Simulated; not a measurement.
# S4Tl3Sc, a composed functional: a self-consistent calculation at fixed positions

Program: an electronic-structure code (development build), plane waves with its own PAW datasets. The cell is a known structure type with other elements put in, at an estimated volume. It was generated, and needn't be a real material.

## Input

Lengths are in Å, energies in eV and positions fractional. Keys for the starting density, mixing and convergence are left out.

```yaml
crystal:
  lattice:
    - [-3.846143, 3.846143, 3.846143]
    - [3.846143, -3.846143, 3.846143]
    - [3.846143, 3.846143, -3.846143]
  atoms:
    - { symbol: S, position: [0.36, 0.36, 0.36] }
    - { symbol: S, position: [0.64, 0.0, 0.0] }
    - { symbol: S, position: [0.0, 0.0, 0.64] }
    - { symbol: S, position: [0.0, 0.64, 0.0] }
    - { symbol: Tl, position: [0.0, 0.5, 0.5] }
    - { symbol: Tl, position: [0.5, 0.0, 0.5] }
    - { symbol: Tl, position: [0.5, 0.5, 0.0] }
    - { symbol: Sc, position: [0.0, 0.0, 0.0] }
kpoints:
  mp_grid: { grid: [2, 2, 2], shift: [0, 0, 0] }
magnetization:
  spin_polarized: false
scf:
  occupations: { method: fermi_dirac }
hamiltonian:
  pseudopotentials: { kind: paw }
  xc:
    exchange: pbe
    correlation: pbe
    exx: { coeff: 0.245, omega: 0.322 }
basis:
  ecutwfc: 420
```

## Result

The hybrid ran on the mesh above. Its free energy and density were then corrected to a 4×4×4 mesh, by adding the change that a PBE run showed between the two meshes.

- Free energy: -40092.8239 eV per cell, -5011.6030 eV per atom (its zero depends on the PAW datasets)
- Valence electrons: 74
- k-points at the start of the run: 3
- Spin: not polarised

Electrons near each atom are the smooth valence density's integral over a sphere (radii in Å: S 1.32, Tl 1.40, Sc 1.40). The spheres may overlap, only waves up to 11 Å⁻¹ are summed, and the values aren't ionic charges.

| Atom | Electrons |
|---|---|
| S 1 | 5.21 |
| S 2 | 5.21 |
| S 3 | 5.21 |
| S 4 | 5.21 |
| Tl 5 | 11.08 |
| Tl 6 | 11.08 |
| Tl 7 | 11.08 |
| Sc 8 | 9.76 |

Long-wave Fourier components of the smooth valence density, as its integral over the cell times exp(-iG·r), in electrons:

| h k l | d, Å | Re | Im |
|---|---|---|---|
| 0 0 1 | 5.439 | 1.98 | 0.00 |
| 0 1 0 | 5.439 | 1.98 | 0.00 |
| 0 1 -1 | 5.439 | 1.98 | 0.00 |
| 1 0 0 | 5.439 | 1.98 | 0.00 |
| 1 0 -1 | 5.439 | 1.98 | 0.00 |
| 1 -1 0 | 5.439 | 1.98 | 0.00 |
| 1 1 -1 | 3.846 | 23.7 | 0.00 |
| 1 -1 1 | 3.846 | 23.7 | 0.00 |
| 1 -1 -1 | 3.846 | 23.7 | 0.00 |
| 0 1 1 | 3.140 | -2.09 | 7.21 |
| 0 1 -2 | 3.140 | -2.09 | 7.21 |
| 0 2 -1 | 3.140 | -2.09 | -7.21 |
| 1 0 1 | 3.140 | -2.09 | 7.21 |
| 1 0 -2 | 3.140 | -2.09 | 7.21 |

This state isn't known to be the ground state.
